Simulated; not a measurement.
# Ga3LaPd2, a composed functional: a self-consistent calculation at fixed positions

Program: an electronic-structure code (development build), plane waves with its own PAW datasets. The cell is disordered. It was generated, and needn't be a real material.

## Input

Lengths are in Å, energies in eV and positions fractional. Keys for the starting density, mixing and convergence are left out.

```yaml
crystal:
  lattice:
    - [4.639901, 0.405298, 1.070877]
    - [-1.041516, 4.834925, 0.328525]
    - [0.350944, 0.474831, 5.584017]
  atoms:
    - { symbol: Ga, position: [0.207512, 0.006684, 0.309154] }
    - { symbol: Ga, position: [0.163001, 0.508495, 0.167056] }
    - { symbol: Ga, position: [0.451851, 0.624057, 0.450704] }
    - { symbol: La, position: [0.833097, 0.598392, 0.786627] }
    - { symbol: Pd, position: [0.51689, 0.123049, 0.601581] }
    - { symbol: Pd, position: [0.775239, 0.040615, 0.127815] }
kpoints:
  mp_grid: { grid: [4, 4, 4], shift: [0.5, 0.0, 0.5] }
magnetization:
  spin_polarized: false
scf:
  occupations: { method: fermi_dirac }
  lower_state_search: "off"
hamiltonian:
  pseudopotentials: { kind: paw }
  xc: { exchange: { rpbe: 0.27, pbe: 0.73 }, correlation: pbesol }
basis:
  ecutwfc: 420
```

## Result

- Free energy: -31603.2531 eV per cell, -5267.2089 eV per atom (its zero depends on the PAW datasets)
- Energy extrapolated to zero smearing: -31603.1926 eV per cell
- Valence electrons: 86
- k-points at the start of the run: 32
- Spin: not polarised

Electrons near each atom are the smooth valence density's integral over a sphere (radii in Å: Ga 1.40, La 1.40, Pd 1.40). The spheres may overlap, only waves up to 11 Å⁻¹ are summed, and the values aren't ionic charges.

| Atom | Electrons |
|---|---|
| Ga 1 | 12.19 |
| Ga 2 | 12.05 |
| Ga 3 | 12.28 |
| La 4 | 8.26 |
| Pd 5 | 17.23 |
| Pd 6 | 17.34 |

Long-wave Fourier components of the smooth valence density, as its integral over the cell times exp(-iG·r), in electrons:

| h k l | d, Å | Re | Im |
|---|---|---|---|
| 0 0 1 | 5.290 | -9.22 | -18.3 |
| 0 1 0 | 4.853 | 11.8 | -2.32 |
| 1 0 0 | 4.518 | -10.9 | -1.03 |
| 1 0 1 | 4.124 | 10.7 | 0.61 |
| 0 1 1 | 3.935 | 0.66 | -7.15 |
| 1 -1 0 | 3.594 | -9.07 | 7.31 |
| 0 1 -1 | 3.300 | -3.81 | 5.06 |
| 1 -1 1 | 3.149 | 17.3 | 8.84 |
| 1 1 1 | 3.136 | -0.68 | -1.28 |
| 1 1 0 | 3.079 | -0.68 | 13.3 |
| 1 0 -1 | 3.007 | 32.3 | 19.7 |
| 1 -1 -1 | 2.823 | -17.3 | 15.1 |
| 1 0 2 | 2.672 | -3.95 | 7.15 |
| 0 0 2 | 2.645 | -3.61 | -15.7 |

This state isn't known to be the ground state.
